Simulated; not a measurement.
# NiSnF6, PBE: a self-consistent calculation at fixed positions

Program: an electronic-structure code (development build), plane waves with its own PAW datasets. The cell is disordered. It was generated, and needn't be a real material.

## Input

Lengths are in Å, energies in eV and positions fractional. Keys for the starting density, mixing and convergence are left out.

```yaml
crystal:
  lattice:
    - [5.452223, -0.214515, 0.383279]
    - [0.261852, 4.273188, -0.122354]
    - [0.387138, -0.867972, 5.087759]
  atoms:
    - { symbol: Ni, position: [0.939337, 0.414532, 0.357561] }
    - { symbol: Sn, position: [0.643186, 0.069509, 0.813529] }
    - { symbol: F, position: [0.20176, 0.785237, 0.682389] }
    - { symbol: F, position: [0.926154, 0.582338, 0.90292] }
    - { symbol: F, position: [0.273241, 0.607222, 0.015246] }
    - { symbol: F, position: [0.210218, 0.268854, 0.690169] }
    - { symbol: F, position: [0.323987, 0.018751, 0.280112] }
    - { symbol: F, position: [0.692289, 0.899811, 0.277841] }
kpoints:
  mp_grid: { grid: [4, 4, 4], shift: [0.0, 0.5, 0.0] }
magnetization:
  spin_polarized: false
scf:
  occupations: { method: fermi_dirac, width: 0.0352 }
  lower_state_search: "off"
hamiltonian:
  pseudopotentials: { kind: paw }
  xc: pbe
basis:
  ecutwfc: 420
```

## Result

- Free energy: -16699.3544 eV per cell, -2087.4193 eV per atom (its zero depends on the PAW datasets)
- Energy extrapolated to zero smearing: -16699.3122 eV per cell
- Valence electrons: 74
- k-points at the start of the run: 32
- Spin: not polarised

Electrons near each atom are the smooth valence density's integral over a sphere (radii in Å: Ni 1.38, Sn 1.40, F 0.96). The spheres may overlap, only waves up to 11 Å⁻¹ are summed, and the values aren't ionic charges.

| Atom | Electrons |
|---|---|
| Ni 1 | 16.57 |
| Sn 2 | 11.69 |
| F 3 | 6.47 |
| F 4 | 6.56 |
| F 5 | 6.47 |
| F 6 | 6.46 |
| F 7 | 6.47 |
| F 8 | 6.56 |

Long-wave Fourier components of the smooth valence density, as the integral over the cell of the density times exp(-iG·r), in electrons:

| h k l | d, Å | Re | Im |
|---|---|---|---|
| 1 0 0 | 5.401 | 11.2 | -1.03 |
| 0 0 1 | 5.018 | -1.35 | -0.19 |
| 0 1 0 | 4.199 | -2.37 | -2.19 |
| 1 0 1 | 4.002 | -1.68 | -4.97 |
| 0 1 -1 | 3.585 | 0.57 | 3.50 |
| 1 0 -1 | 3.419 | -13.4 | 5.05 |
| 1 1 0 | 3.398 | -20.1 | -0.39 |
| 1 -1 0 | 3.238 | -27.3 | 5.47 |
| 1 -1 1 | 3.087 | 2.85 | 4.44 |
| 0 1 1 | 2.948 | -0.79 | 12.1 |
| 1 1 -1 | 2.896 | 21.0 | 5.28 |
| 1 1 1 | 2.738 | -10.8 | 21.5 |
| 2 0 0 | 2.701 | -9.71 | 2.76 |
| 2 0 1 | 2.551 | 12.0 | -9.06 |

This state isn't known to be the ground state. Spin polarisation was switched off, and a magnetic state may lie much lower.
